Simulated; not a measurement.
# S6Ba2Ag2Er2, r2SCAN: a self-consistent calculation at fixed positions

Program: an electronic-structure code (development build), plane waves with its own PAW datasets. The cell is a slab in vacuum. It was generated, and needn't be a real material.

## Input

Lengths are in Å, energies in eV and positions fractional. Keys for the starting density, mixing and convergence are left out.

```yaml
crystal:
  lattice:
    - [4.124318, 0.0, 0.0]
    - [0.113341, -8.514012, 0.0]
    - [0.0, 0.0, 15.28636]
  atoms:
    - { symbol: S, position: [0.174733, 0.627852, 0.269914] }
    - { symbol: S, position: [0.215861, 0.895645, 0.459988] }
    - { symbol: S, position: [0.232287, 0.317364, 0.068139] }
    - { symbol: S, position: [0.709077, 0.121692, 0.275587] }
    - { symbol: S, position: [0.198964, 0.892648, 0.063534] }
    - { symbol: S, position: [0.195416, 0.355645, 0.47003] }
    - { symbol: Ba, position: [0.680043, 0.600792, 0.406071] }
    - { symbol: Ba, position: [0.739939, 0.604998, 0.120094] }
    - { symbol: Ag, position: [0.184833, 0.912139, 0.289636] }
    - { symbol: Ag, position: [0.227295, 0.343839, 0.253474] }
    - { symbol: Er, position: [0.710056, 0.103045, 0.449575] }
    - { symbol: Er, position: [0.749107, 0.105551, 0.099696] }
kpoints:
  mp_grid: { grid: [5, 2, 1], shift: [0.5, 0.5, 0.0] }
magnetization:
  spin_polarized: false
scf:
  occupations: { method: fermi_dirac }
  lower_state_search: standard
hamiltonian:
  pseudopotentials: { kind: paw }
  xc: r2scan
basis:
  ecutwfc: 500
```

## Result

- Free energy: -56783.4092 eV per cell, -4731.9508 eV per atom (its zero depends on the PAW datasets)
- Energy extrapolated to zero smearing: -56782.9991 eV per cell
- Valence electrons: 138
- k-points at the start of the run: 5
- Spin: not polarised

Electrons near each atom are the smooth valence density's integral over a sphere (radii in Å: S 1.32, Ba 1.40, Ag 1.40, Er 1.40). The spheres may overlap, only waves up to 11 Å⁻¹ are summed, and the values aren't ionic charges.

| Atom | Electrons |
|---|---|
| S 1 | 5.53 |
| S 2 | 5.36 |
| S 3 | 5.30 |
| S 4 | 5.36 |
| S 5 | 5.28 |
| S 6 | 5.25 |
| Ba 7 | 7.39 |
| Ba 8 | 7.35 |
| Ag 9 | 18.00 |
| Ag 10 | 17.96 |
| Er 11 | 19.84 |
| Er 12 | 19.86 |

Long-wave Fourier components of the smooth valence density, as the integral over the cell of the density times exp(-iG·r), in electrons:

| h k l | d, Å | Re | Im |
|---|---|---|---|
| 0 0 1 | 15.286 | -11.4 | -86.6 |
| 0 1 0 | 8.514 | 27.4 | -22.7 |
| 0 0 2 | 7.643 | -0.30 | 1.14 |
| 0 1 1 | 7.438 | -15.3 | -13.4 |
| 0 1 -1 | 7.438 | 7.04 | 11.2 |
| 0 1 2 | 5.688 | 4.65 | -5.61 |
| 0 1 -2 | 5.688 | 21.6 | -8.18 |
| 0 0 3 | 5.096 | -7.57 | -22.0 |
| 0 1 3 | 4.372 | -8.71 | -4.75 |
| 0 1 -3 | 4.372 | 6.40 | 31.0 |
| 0 2 0 | 4.257 | 11.2 | -8.98 |
| 1 0 0 | 4.124 | 6.09 | -0.71 |
| 0 2 1 | 4.101 | -2.41 | -6.88 |
| 0 2 -1 | 4.101 | -6.91 | 4.80 |

This state isn't known to be the ground state. Spin polarisation was switched off, and a magnetic state may lie much lower.
